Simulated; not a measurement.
# Re2, r2SCAN: a self-consistent calculation at fixed positions

Program: an electronic-structure code (development build), plane waves with its own PAW datasets. The cell is strained, with displaced atoms. It was generated, and needn't be a real material.

## Input

Lengths are in Å, energies in eV and positions fractional. Keys for the starting density, mixing and convergence are left out.

```yaml
crystal:
  lattice:
    - [1.221555, 2.408251, 0.015494]
    - [-1.408003, 2.515897, 0.008577]
    - [0.01117, 0.022441, 4.387414]
  atoms:
    - { symbol: Re, position: [0.290979, 0.342084, 0.223847] }
    - { symbol: Re, position: [0.705245, 0.593535, 0.74974] }
kpoints:
  mp_grid: { grid: [8, 7, 4], shift: [0.5, 0.0, 0.5] }
magnetization:
  spin_polarized: false
scf:
  occupations: { method: gaussian, width: 0.0969 }
  lower_state_search: "off"
hamiltonian:
  pseudopotentials: { kind: paw }
  xc: r2scan
basis:
  ecutwfc: 500
```

## Result

- Free energy: -21761.1605 eV per cell, -10880.5803 eV per atom (its zero depends on the PAW datasets)
- Energy extrapolated to zero smearing: -21761.1575 eV per cell
- Valence electrons: 30
- k-points at the start of the run: 112
- Spin: not polarised

Electrons near each atom are the smooth valence density's integral over a sphere (radii in Å: Re 1.40). The spheres may overlap, only waves up to 11 Å⁻¹ are summed, and the values aren't ionic charges.

| Atom | Electrons |
|---|---|
| Re 1 | 14.20 |
| Re 2 | 14.20 |

Long-wave Fourier components of the smooth valence density, as its integral over the cell times exp(-iG·r), in electrons:

| h k l | d, Å | Re | Im |
|---|---|---|---|
| 0 0 1 | 4.387 | 1.83 | 0.15 |
| 1 1 0 | 2.456 | -6.25 | -1.36 |
| 0 1 0 | 2.394 | -8.53 | -1.75 |
| 1 0 0 | 2.242 | -2.88 | -0.03 |
| 0 0 2 | 2.194 | -10.4 | -1.74 |
| 1 1 1 | 2.153 | 8.14 | 2.49 |
| 1 1 -1 | 2.134 | -9.17 | -1.21 |
| 0 1 -1 | 2.102 | 6.38 | 0.77 |
| 0 1 1 | 2.101 | -7.35 | -2.15 |
| 1 0 1 | 2.004 | -8.82 | -0.84 |
| 1 0 -1 | 1.989 | 8.30 | -0.59 |
| 1 1 2 | 1.645 | 3.42 | 1.36 |
| 1 1 -2 | 1.628 | 1.98 | 0.10 |
| 0 1 -2 | 1.617 | 4.50 | 0.16 |

This state isn't known to be the ground state.
